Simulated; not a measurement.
# S4MnGa2, PBE: a self-consistent calculation at fixed positions

Program: an electronic-structure code (development build), plane waves with its own PAW datasets. The cell is a known structure type with other elements put in, at an estimated volume. It was generated, and needn't be a real material.

## Input

Lengths are in Å, energies in eV and positions fractional. Keys for the starting density, mixing and convergence are left out.

```yaml
crystal:
  lattice:
    - [0.0, 5.466664, 0.0]
    - [5.466664, 0.0, 0.0]
    - [2.733332, 2.733332, -5.18158]
  atoms:
    - { symbol: S, position: [0.382, 0.361, 0.766] }
    - { symbol: S, position: [0.639, 0.148, 0.234] }
    - { symbol: S, position: [0.852, 0.873, 0.766] }
    - { symbol: S, position: [0.127, 0.618, 0.234] }
    - { symbol: Mn, position: [0.25, 0.75, 0.5] }
    - { symbol: Ga, position: [0.75, 0.25, 0.5] }
    - { symbol: Ga, position: [0.0, 0.0, 0.0] }
kpoints:
  mp_grid: { grid: [4, 4, 4], shift: [0.0, 0.0, 0.5] }
magnetization:
  spin_polarized: false
scf:
  occupations: { method: methfessel_paxton, width: 0.0263 }
  lower_state_search: "off"
hamiltonian:
  pseudopotentials: { kind: paw }
  xc: pbe
basis:
  ecutwfc: 420
```

## Result

- Free energy: -15074.9860 eV per cell, -2153.5694 eV per atom (its zero depends on the PAW datasets)
- Energy extrapolated to zero smearing: -15074.9860 eV per cell
- Valence electrons: 65
- k-points at the start of the run: 12
- Spin: not polarised

Electrons near each atom are the smooth valence density's integral over a sphere (radii in Å: S 1.32, Mn 1.40, Ga 1.40). The spheres may overlap, only waves up to 11 Å⁻¹ are summed, and the values aren't ionic charges.

| Atom | Electrons |
|---|---|
| S 1 | 5.34 |
| S 2 | 5.34 |
| S 3 | 5.34 |
| S 4 | 5.34 |
| Mn 5 | 14.22 |
| Ga 6 | 12.28 |
| Ga 7 | 12.27 |

Long-wave Fourier components of the smooth valence density, as its integral over the cell times exp(-iG·r), in electrons:

| h k l | d, Å | Re | Im |
|---|---|---|---|
| 0 0 1 | 5.182 | -11.1 | 0.00 |
| 0 1 0 | 4.835 | 10.5 | 1.04 |
| 0 1 1 | 4.835 | 10.5 | -1.04 |
| 1 0 0 | 4.835 | 10.5 | -1.04 |
| 1 0 1 | 4.835 | 10.5 | 1.04 |
| 1 1 1 | 3.865 | -11.7 | 0.00 |
| 1 -1 0 | 3.865 | -11.7 | 0.00 |
| 1 1 0 | 3.098 | 28.9 | 11.0 |
| 1 1 2 | 3.098 | 28.9 | -11.0 |
| 1 -1 1 | 3.098 | 28.9 | 11.0 |
| 1 -1 -1 | 3.098 | 28.9 | -11.0 |
| 0 1 2 | 2.920 | 8.92 | 1.86 |
| 0 1 -1 | 2.920 | 8.92 | -1.86 |
| 1 0 2 | 2.920 | 8.92 | -1.86 |

This state isn't known to be the ground state.
